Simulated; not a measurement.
# Ba2WOsO6, PBE: a self-consistent calculation at fixed positions

Program: an electronic-structure code (development build), plane waves with its own PAW datasets. The cell is a known structure type with other elements put in, then strained and with its atoms displaced. It was generated, and needn't be a real material.

## Input

Lengths are in Å, energies in eV and positions fractional. Keys for the starting density, mixing and convergence are left out.

```yaml
crystal:
  lattice:
    - [-0.004402, 4.137647, 4.134683]
    - [4.141837, -0.000131, 4.130411]
    - [4.149236, 4.140775, -0.00753]
  atoms:
    - { symbol: Ba, position: [0.239632, 0.245399, 0.265672] }
    - { symbol: Ba, position: [0.754744, 0.725296, 0.755614] }
    - { symbol: W, position: [0.999328, 0.983513, 0.990127] }
    - { symbol: Os, position: [0.508511, 0.49423, 0.488017] }
    - { symbol: O, position: [0.795316, 0.220298, 0.243452] }
    - { symbol: O, position: [0.250298, 0.738691, 0.264458] }
    - { symbol: O, position: [0.268032, 0.745808, 0.73226] }
    - { symbol: O, position: [0.758054, 0.230805, 0.755366] }
    - { symbol: O, position: [0.247568, 0.242367, 0.763674] }
    - { symbol: O, position: [0.758459, 0.754766, 0.240655] }
kpoints:
  mp_grid: { grid: [4, 4, 4], shift: [0.0, 0.5, 0.0] }
magnetization:
  spin_polarized: false
scf:
  occupations: { method: methfessel_paxton, width: 0.1142 }
  lower_state_search: "off"
hamiltonian:
  pseudopotentials: { kind: paw }
  xc: pbe
basis:
  ecutwfc: 420
```

## Result

- Free energy: -37078.4971 eV per cell, -3707.8497 eV per atom (its zero depends on the PAW datasets)
- Energy extrapolated to zero smearing: -37078.4986 eV per cell
- Valence electrons: 86
- k-points at the start of the run: 32
- Spin: not polarised

Electrons near each atom are the smooth valence density's integral over a sphere (radii in Å: Ba 1.40, W 1.40, Os 1.40, O 0.95). The spheres may overlap, only waves up to 11 Å⁻¹ are summed, and the values aren't ionic charges.

| Atom | Electrons |
|---|---|
| Ba 1 | 7.39 |
| Ba 2 | 7.38 |
| W 3 | 12.71 |
| Os 4 | 14.96 |
| O 5 | 5.67 |
| O 6 | 5.68 |
| O 7 | 5.69 |
| O 8 | 5.70 |
| O 9 | 5.66 |
| O 10 | 5.71 |

Long-wave Fourier components of the smooth valence density, as its integral over the cell times exp(-iG·r), in electrons:

| h k l | d, Å | Re | Im |
|---|---|---|---|
| 0 0 1 | 4.789 | -2.39 | -0.31 |
| 1 0 0 | 4.784 | 0.06 | 0.47 |
| 0 1 0 | 4.777 | -1.38 | 0.63 |
| 1 1 1 | 4.777 | -2.40 | 0.96 |
| 0 1 1 | 4.148 | 20.6 | 0.99 |
| 1 0 1 | 4.139 | 20.4 | 0.73 |
| 1 1 0 | 4.136 | 20.5 | -0.52 |
| 1 0 -1 | 2.933 | 13.7 | 1.79 |
| 1 1 2 | 2.931 | 13.2 | 2.27 |
| 1 -1 0 | 2.929 | 13.9 | 1.51 |
| 0 1 -1 | 2.927 | 13.4 | -0.36 |
| 2 1 1 | 2.925 | 13.0 | 0.33 |
| 1 2 1 | 2.925 | 13.0 | 3.83 |
| 0 1 2 | 2.503 | -0.94 | -0.11 |

This state isn't known to be the ground state.
